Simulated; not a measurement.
# KO2Ce, LDA with spin-orbit coupling: a self-consistent calculation at fixed positions

Program: an electronic-structure code (development build), plane waves with its own PAW datasets. The cell is a known structure type with other elements put in, then strained and with its atoms displaced. It was generated, and needn't be a real material.

## Input

Lengths are in Å, energies in eV and positions fractional. Keys for the starting density, mixing and convergence are left out.

```yaml
crystal:
  lattice:
    - [1.752631, 3.043462, -0.003253]
    - [-1.800584, 3.071149, -0.023684]
    - [0.050879, -2.064761, 6.049269]
  atoms:
    - { symbol: K, position: [0.035283, 0.996943, 0.023512] }
    - { symbol: O, position: [0.212147, 0.226928, 0.676638] }
    - { symbol: O, position: [0.769373, 0.791071, 0.306703] }
    - { symbol: Ce, position: [0.460936, 0.519368, 0.491694], spin: 1, spin_axis: [0.00796, -0.32302, 0.94636] }
kpoints:
  mp_grid: { grid: [6, 6, 3], shift: [0.5, 0.0, 0.0] }
magnetization:
  noncollinear: true
  spin_orbit: true
scf:
  occupations: { method: gaussian, width: 0.0281 }
hamiltonian:
  pseudopotentials: { kind: paw_fr }
  xc: lda
basis:
  ecutwfc: 420
```

## Result

- Free energy: -9015.3836 eV per cell, -2253.8459 eV per atom (its zero depends on the PAW datasets)
- Energy extrapolated to zero smearing: -9015.3827 eV per cell
- Valence electrons: 33
- k-points at the start of the run: 108
- Spin: spinor wavefunctions
- Total spin moment of the cell: about (0.1, 0.1, 0.9) μB

Electrons near each atom are the smooth valence density's integral over a sphere (radii in Å: K 1.40, O 0.95, Ce 1.40). The spheres may overlap, only waves up to 11 Å⁻¹ are summed, and the values aren't ionic charges. The spin moments are the program's own, under a smooth weight round each atom that overlaps its neighbours', so an atom can show some of a neighbour's spin and they needn't add up to the total.

| Atom | Electrons | Spin moment (x, y, z), μB |
|---|---|---|
| K 1 | 7.93 | 0.00, 0.00, 0.02 |
| O 2 | 5.65 | 0.00, 0.00, 0.02 |
| O 3 | 5.68 | 0.00, 0.00, 0.03 |
| Ce 4 | 9.62 | 0.07, 0.05, 0.69 |

Long-wave Fourier components of the smooth valence density, as its integral over the cell times exp(-iG·r), in electrons:

| h k l | d, Å | Re | Im |
|---|---|---|---|
| 0 0 1 | 6.040 | -6.32 | -1.83 |
| 0 1 0 | 3.041 | 2.25 | 0.57 |
| 0 0 2 | 3.020 | 3.31 | -1.61 |
| 1 1 -1 | 3.019 | 0.65 | -0.63 |
| 1 0 0 | 3.011 | 2.07 | -2.16 |
| 0 1 -1 | 2.940 | 0.57 | 0.99 |
| 1 1 0 | 2.889 | 0.87 | -0.44 |
| 1 0 -1 | 2.887 | 0.50 | 0.42 |
| 1 1 -2 | 2.544 | 14.8 | -0.31 |
| 0 1 1 | 2.537 | 14.1 | -0.78 |
| 1 0 1 | 2.537 | 13.8 | 0.20 |
| 0 1 -2 | 2.369 | 5.13 | 1.13 |
| 1 0 -2 | 2.328 | 5.40 | -0.32 |
| 1 1 1 | 2.327 | 6.03 | -1.47 |

This state isn't known to be the ground state. An open f shell has many self-consistent states, and a run often ends in a higher one.
